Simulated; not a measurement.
# Pb2Se2O6, r2SCAN: a self-consistent calculation at fixed positions

Program: an electronic-structure code (development build), plane waves with its own PAW datasets. The cell is strained, with displaced atoms. It was generated, and needn't be a real material.

## Input

Lengths are in Å, energies in eV and positions fractional. Keys for the starting density, mixing and convergence are left out.

```yaml
crystal:
  lattice:
    - [4.570012, 0.033509, -0.019433]
    - [0.040662, 5.51717, -0.114032]
    - [-1.927509, -0.145453, 6.575936]
  atoms:
    - { symbol: Pb, position: [0.627555, 0.249477, 0.293241] }
    - { symbol: Pb, position: [0.36226, 0.740321, 0.707123] }
    - { symbol: Se, position: [0.089937, 0.720624, 0.185599] }
    - { symbol: Se, position: [0.945146, 0.243879, 0.822097] }
    - { symbol: O, position: [0.712843, 0.758102, 0.117273] }
    - { symbol: O, position: [0.297315, 0.263277, 0.845016] }
    - { symbol: O, position: [0.185269, 0.530676, 0.348835] }
    - { symbol: O, position: [0.802856, 0.995414, 0.665037] }
    - { symbol: O, position: [0.773789, 0.489352, 0.672698] }
    - { symbol: O, position: [0.195882, 0.999796, 0.337942] }
kpoints:
  mp_grid: { grid: [4, 3, 3], shift: [0.0, 0.5, 0.5] }
magnetization:
  spin_polarized: false
scf:
  occupations: { method: fermi_dirac }
  lower_state_search: "off"
hamiltonian:
  pseudopotentials: { kind: paw }
  xc: r2scan
basis:
  ecutwfc: 500
```

## Result

- Free energy: -38203.6074 eV per cell, -3820.3607 eV per atom (its zero depends on the PAW datasets)
- Energy extrapolated to zero smearing: -38203.6074 eV per cell
- Valence electrons: 96
- k-points at the start of the run: 19
- Spin: not polarised

Electrons near each atom are the smooth valence density's integral over a sphere (radii in Å: Pb 1.40, Se 1.40, O 0.95). The spheres may overlap, only waves up to 11 Å⁻¹ are summed, and the values aren't ionic charges.

| Atom | Electrons |
|---|---|
| Pb 1 | 11.68 |
| Pb 2 | 11.73 |
| Se 3 | 17.40 |
| Se 4 | 17.09 |
| O 5 | 5.78 |
| O 6 | 5.89 |
| O 7 | 6.00 |
| O 8 | 5.73 |
| O 9 | 5.71 |
| O 10 | 5.66 |

Long-wave Fourier components of the smooth valence density, as the integral over the cell of the density times exp(-iG·r), in electrons:

| h k l | d, Å | Re | Im |
|---|---|---|---|
| 0 0 1 | 6.564 | 1.19 | 1.12 |
| 0 1 0 | 5.513 | -2.64 | 0.68 |
| 1 0 0 | 4.380 | 13.1 | -2.45 |
| 0 1 -1 | 4.309 | -13.4 | -1.14 |
| 1 0 -1 | 4.245 | 13.4 | 0.91 |
| 0 1 1 | 4.140 | 12.1 | 0.83 |
| 1 1 0 | 3.434 | 13.7 | 1.69 |
| 1 -1 0 | 3.425 | -14.5 | 2.08 |
| 1 1 -1 | 3.411 | -34.3 | -1.22 |
| 1 -1 -1 | 3.317 | 31.4 | -4.12 |
| 0 0 2 | 3.282 | -38.2 | 1.03 |
| 1 0 1 | 3.241 | 0.69 | 0.50 |
| 1 0 -2 | 3.082 | -16.4 | 0.54 |
| 0 1 -2 | 2.872 | -29.1 | 0.19 |

This state isn't known to be the ground state.
